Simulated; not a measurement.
# Pd5I2Ru, HSE06: a self-consistent calculation at fixed positions

Program: an electronic-structure code (development build), plane waves with its own PAW datasets. The cell is a known structure type with other elements put in, at an estimated volume. It was generated, and needn't be a real material.

## Input

Lengths are in Å, energies in eV and positions fractional. Keys for the starting density, mixing and convergence are left out.

```yaml
crystal:
  lattice:
    - [0.0, 4.000373, 0.0]
    - [4.000373, 0.0, 0.0]
    - [2.000186, 2.000186, -9.654898]
  atoms:
    - { symbol: Pd, position: [0.0, 0.0, 0.0] }
    - { symbol: I, position: [0.18277, 0.18277, 0.63446] }
    - { symbol: I, position: [0.81723, 0.81723, 0.36554] }
    - { symbol: Pd, position: [0.58894, 0.08894, 0.82212] }
    - { symbol: Pd, position: [0.08894, 0.58894, 0.82212] }
    - { symbol: Pd, position: [0.41106, 0.91106, 0.17788] }
    - { symbol: Pd, position: [0.91106, 0.41106, 0.17788] }
    - { symbol: Ru, position: [0.5, 0.5, 0.0] }
kpoints:
  mp_grid: { grid: [3, 3, 1], shift: [0, 0, 0] }
magnetization:
  spin_polarized: false
scf:
  occupations: { method: fermi_dirac }
hamiltonian:
  pseudopotentials: { kind: paw }
  xc: hse06
basis:
  ecutwfc: 420
```

## Result

The hybrid ran on the mesh above. Its free energy and density were then corrected to a 5×5×2 mesh, by adding the change that a PBE run showed between the two meshes.

- Free energy: -55790.6753 eV per cell, -6973.8344 eV per atom (its zero depends on the PAW datasets)
- Valence electrons: 140
- k-points at the start of the run: 4
- Spin: not polarised

Electrons near each atom are the smooth valence density's integral over a sphere (radii in Å: Pd 1.40, I 1.40, Ru 1.40). The spheres may overlap, only waves up to 11 Å⁻¹ are summed, and the values aren't ionic charges.

| Atom | Electrons |
|---|---|
| Pd 1 | 17.61 |
| I 2 | 15.15 |
| I 3 | 15.15 |
| Pd 4 | 17.53 |
| Pd 5 | 17.53 |
| Pd 6 | 17.53 |
| Pd 7 | 17.53 |
| Ru 8 | 15.14 |

Long-wave Fourier components of the smooth valence density, as its integral over the cell times exp(-iG·r), in electrons:

| h k l | d, Å | Re | Im |
|---|---|---|---|
| 0 0 1 | 9.655 | 41.2 | 0.00 |
| 0 0 2 | 4.827 | -12.3 | 0.00 |
| 0 1 0 | 3.917 | 12.1 | 0.00 |
| 0 1 1 | 3.917 | 12.1 | 0.00 |
| 1 0 0 | 3.917 | 12.1 | 0.00 |
| 1 0 1 | 3.917 | 12.1 | 0.00 |
| 0 1 2 | 3.398 | -19.1 | 0.00 |
| 1 0 2 | 3.398 | -19.1 | 0.00 |
| 0 1 -1 | 3.398 | -19.1 | 0.00 |
| 1 0 -1 | 3.398 | -19.1 | 0.00 |
| 0 0 3 | 3.218 | -8.03 | 0.00 |
| 1 1 1 | 2.829 | -5.23 | 0.00 |
| 1 -1 0 | 2.829 | -5.25 | 0.00 |
| 1 0 3 | 2.779 | 18.2 | 0.00 |

This state isn't known to be the ground state.
